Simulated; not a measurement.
# K4Ni2Te4, r2SCAN: a self-consistent calculation at fixed positions

Program: an electronic-structure code (development build), plane waves with its own PAW datasets. The cell is a known structure type with other elements put in, at an estimated volume. It was generated, and needn't be a real material.

## Input

Lengths are in Å, energies in eV and positions fractional. Keys for the starting density, mixing and convergence are left out.

```yaml
crystal:
  lattice:
    - [7.048562, 0.0, 0.0]
    - [3.524281, -7.480464, 0.0]
    - [0.0, 0.0, -6.186949]
  atoms:
    - { symbol: K, position: [0.78674, 0.42652, 0.75] }
    - { symbol: K, position: [0.21326, 0.57348, 0.25] }
    - { symbol: K, position: [0.41364, 0.17272, 0.75] }
    - { symbol: K, position: [0.58636, 0.82728, 0.25] }
    - { symbol: Ni, position: [0.0, 0.0, 0.0] }
    - { symbol: Ni, position: [0.0, 0.0, 0.5] }
    - { symbol: Te, position: [0.27219, 0.79576, 0.75] }
    - { symbol: Te, position: [0.72781, 0.20424, 0.25] }
    - { symbol: Te, position: [0.06795, 0.20424, 0.25] }
    - { symbol: Te, position: [0.93205, 0.79576, 0.75] }
kpoints:
  mp_grid: { grid: [3, 3, 3], shift: [0.0, 0.0, 0.5] }
magnetization:
  spin_polarized: false
scf:
  occupations: { method: fermi_dirac }
  lower_state_search: "off"
hamiltonian:
  pseudopotentials: { kind: paw }
  xc: r2scan
basis:
  ecutwfc: 500
```

## Result

- Free energy: -45841.1073 eV per cell, -4584.1107 eV per atom (its zero depends on the PAW datasets)
- Energy extrapolated to zero smearing: -45841.0204 eV per cell
- Valence electrons: 136
- k-points at the start of the run: 8
- Spin: not polarised

Electrons near each atom are the smooth valence density's integral over a sphere (radii in Å: K 1.40, Ni 1.38, Te 1.40). The spheres may overlap, only waves up to 11 Å⁻¹ are summed, and the values aren't ionic charges.

| Atom | Electrons |
|---|---|
| K 1 | 7.82 |
| K 2 | 7.82 |
| K 3 | 7.79 |
| K 4 | 7.79 |
| Ni 5 | 17.84 |
| Ni 6 | 17.84 |
| Te 7 | 14.45 |
| Te 8 | 14.45 |
| Te 9 | 14.45 |
| Te 10 | 14.45 |

Long-wave Fourier components of the smooth valence density, as its integral over the cell times exp(-iG·r), in electrons:

| h k l | d, Å | Re | Im |
|---|---|---|---|
| 0 1 0 | 7.481 | 44.1 | 0.00 |
| 1 0 0 | 6.376 | 45.7 | 0.00 |
| 1 1 0 | 6.376 | 45.7 | 0.00 |
| 0 1 1 | 4.768 | -30.7 | 0.00 |
| 0 1 -1 | 4.768 | 30.7 | 0.00 |
| 1 0 1 | 4.440 | 7.99 | 0.00 |
| 1 0 -1 | 4.440 | -7.99 | 0.00 |
| 1 1 1 | 4.440 | -7.99 | 0.00 |
| 1 1 -1 | 4.440 | 7.99 | 0.00 |
| 1 2 0 | 4.071 | 15.5 | 0.00 |
| 1 -1 0 | 4.071 | 15.5 | 0.00 |
| 0 2 0 | 3.740 | -6.89 | 0.00 |
| 2 1 0 | 3.524 | 28.5 | 0.00 |
| 1 2 1 | 3.401 | -38.2 | 0.00 |

This state isn't known to be the ground state.
